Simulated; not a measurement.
# CdLuC3O5, LDA: a self-consistent calculation at fixed positions

Program: an electronic-structure code (development build), plane waves with its own PAW datasets. The cell is a crystal's, with a point defect. It was generated, and needn't be a real material.

## Input

Lengths are in Å, energies in eV and positions fractional. Keys for the starting density, mixing and convergence are left out.

```yaml
crystal:
  lattice:
    - [2.428159, 4.206827, 0.010232]
    - [-2.420318, 4.202299, 0.008758]
    - [-0.001005, -2.791076, 5.296357]
  atoms:
    - { symbol: Cd, position: [0.998633, 0.998131, 0.009337] }
    - { symbol: Lu, position: [0.505384, 0.493019, 0.497628] }
    - { symbol: C, position: [0.181456, 0.2549, 0.733528] }
    - { symbol: C, position: [0.739123, 0.779175, 0.270445] }
    - { symbol: O, position: [0.715417, 0.77225, 0.819423] }
    - { symbol: O, position: [0.340347, 0.795463, 0.886071] }
    - { symbol: O, position: [0.790625, 0.298201, 0.856993] }
    - { symbol: C, position: [0.267167, 0.264949, 0.154471] }
    - { symbol: O, position: [0.704294, 0.273941, 0.173101] }
    - { symbol: O, position: [0.277401, 0.676153, 0.173057] }
kpoints:
  mp_grid: { grid: [5, 5, 4], shift: [0.5, 0.0, 0.0] }
magnetization:
  spin_polarized: false
scf:
  occupations: { method: methfessel_paxton, width: 0.0293 }
  lower_state_search: "off"
hamiltonian:
  pseudopotentials: { kind: paw }
  xc: lda
total_charge: 1
basis:
  ecutwfc: 420
```

## Result

- Free energy: -26092.6458 eV per cell, -2609.2646 eV per atom (its zero depends on the PAW datasets)
- Energy extrapolated to zero smearing: -26092.6458 eV per cell
- Valence electrons: 86
- k-points at the start of the run: 51
- Spin: not polarised

Electrons near each atom are the smooth valence density's integral over a sphere (radii in Å: Cd 1.40, Lu 1.40, C 1.06, O 0.95). The spheres may overlap, only waves up to 11 Å⁻¹ are summed, and the values aren't ionic charges.

| Atom | Electrons |
|---|---|
| Cd 1 | 21.83 |
| Lu 2 | 23.29 |
| C 3 | 2.84 |
| C 4 | 2.82 |
| O 5 | 5.55 |
| O 6 | 5.59 |
| O 7 | 5.68 |
| C 8 | 3.36 |
| O 9 | 5.70 |
| O 10 | 5.63 |

Long-wave Fourier components of the smooth valence density, as its integral over the cell times exp(-iG·r), in electrons:

| h k l | d, Å | Re | Im |
|---|---|---|---|
| 0 0 1 | 5.303 | 11.5 | -0.87 |
| 1 0 0 | 4.067 | -8.41 | 3.73 |
| 1 1 -1 | 4.060 | -6.27 | 3.41 |
| 0 1 0 | 4.060 | -6.49 | 0.93 |
| 1 1 0 | 3.724 | 38.6 | -4.26 |
| 1 0 -1 | 3.712 | 33.9 | -1.40 |
| 0 1 -1 | 3.709 | 34.3 | -0.10 |
| 1 0 1 | 2.893 | 24.3 | 0.69 |
| 0 1 1 | 2.889 | 27.0 | 3.66 |
| 1 1 -2 | 2.883 | 24.3 | 3.01 |
| 0 0 2 | 2.651 | 16.2 | 1.91 |
| 1 1 1 | 2.543 | 7.87 | -7.83 |
| 1 0 -2 | 2.534 | 2.36 | -0.34 |
| 0 1 -2 | 2.533 | 2.89 | -1.35 |

This state isn't known to be the ground state.
